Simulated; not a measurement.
# Dy2Fe2Si4, PBE: a self-consistent calculation at fixed positions

Program: an electronic-structure code (development build), plane waves with its own PAW datasets. The cell is a known structure type with other elements put in, at an estimated volume. It was generated, and needn't be a real material.

## Input

Lengths are in Å, energies in eV and positions fractional. Keys for the starting density, mixing and convergence are left out.

```yaml
crystal:
  lattice:
    - [4.07927131, 0.0, 0.0]
    - [2.03963616, -8.46308503, 0.0]
    - [0.0, 0.0, -4.00313572]
  atoms:
    - { symbol: Dy, position: [0.1043, 0.7914, 0.75], spin: 5.0 }
    - { symbol: Dy, position: [0.8957, 0.2086, 0.25], spin: 5.0 }
    - { symbol: Fe, position: [0.7502, 0.4996, 0.75], spin: 4.0 }
    - { symbol: Fe, position: [0.2498, 0.5004, 0.25], spin: 4.0 }
    - { symbol: Si, position: [0.464, 0.072, 0.75] }
    - { symbol: Si, position: [0.536, 0.928, 0.25] }
    - { symbol: Si, position: [0.319, 0.362, 0.75] }
    - { symbol: Si, position: [0.681, 0.638, 0.25] }
kpoints:
  mp_grid: { grid: [5, 2, 5], shift: [0.5, 0.0, 0.0] }
magnetization:
  spin_polarized: true
scf:
  occupations: { method: methfessel_paxton, width: 0.0408 }
hamiltonian:
  pseudopotentials: { kind: paw }
  xc: pbe
basis:
  ecutwfc: 420
```

## Result

- Free energy: -32719.8433 eV per cell, -4089.9804 eV per atom (its zero depends on the PAW datasets)
- Energy extrapolated to zero smearing: -32719.8434 eV per cell
- Valence electrons: 88
- k-points at the start of the run: 18
- Spin: collinear
- Total spin moment of the cell: about 10.8 μB

Electrons near each atom are the smooth valence density's integral over a sphere (radii in Å: Dy 1.40, Fe 1.40, Si 1.40). The spheres may overlap, only waves up to 11 Å⁻¹ are summed, and the values aren't ionic charges. The spin moments are the program's own, from other spheres that don't overlap.

| Atom | Electrons | Spin moment, μB |
|---|---|---|
| Dy 1 | 17.81 | 4.67 |
| Dy 2 | 17.81 | 4.67 |
| Fe 3 | 15.98 | 0.78 |
| Fe 4 | 15.98 | 0.78 |
| Si 5 | 3.58 | -0.02 |
| Si 6 | 3.58 | -0.02 |
| Si 7 | 3.76 | -0.04 |
| Si 8 | 3.76 | -0.04 |

Long-wave Fourier components of the smooth valence density, as its integral over the cell times exp(-iG·r), in electrons:

| h k l | d, Å | Re | Im |
|---|---|---|---|
| 0 1 0 | 8.463 | -19.3 | 0.00 |
| 0 2 0 | 4.231 | 2.14 | 0.00 |
| 1 1 0 | 3.966 | 18.3 | 0.00 |
| 1 0 0 | 3.966 | 18.3 | 0.00 |
| 0 1 1 | 3.619 | -23.3 | 0.00 |
| 0 1 -1 | 3.619 | 23.3 | 0.00 |
| 1 2 0 | 3.306 | -9.88 | 0.00 |
| 1 -1 0 | 3.306 | -9.89 | 0.00 |
| 0 2 1 | 2.908 | -12.7 | 0.00 |
| 0 2 -1 | 2.908 | 12.7 | 0.00 |
| 0 3 0 | 2.821 | -36.9 | 0.00 |
| 1 0 1 | 2.817 | -5.48 | 0.00 |
| 1 0 -1 | 2.817 | 5.48 | 0.00 |
| 1 1 1 | 2.817 | 5.47 | 0.00 |

This state isn't known to be the ground state. An open f shell has many self-consistent states, and a run often ends in a higher one.
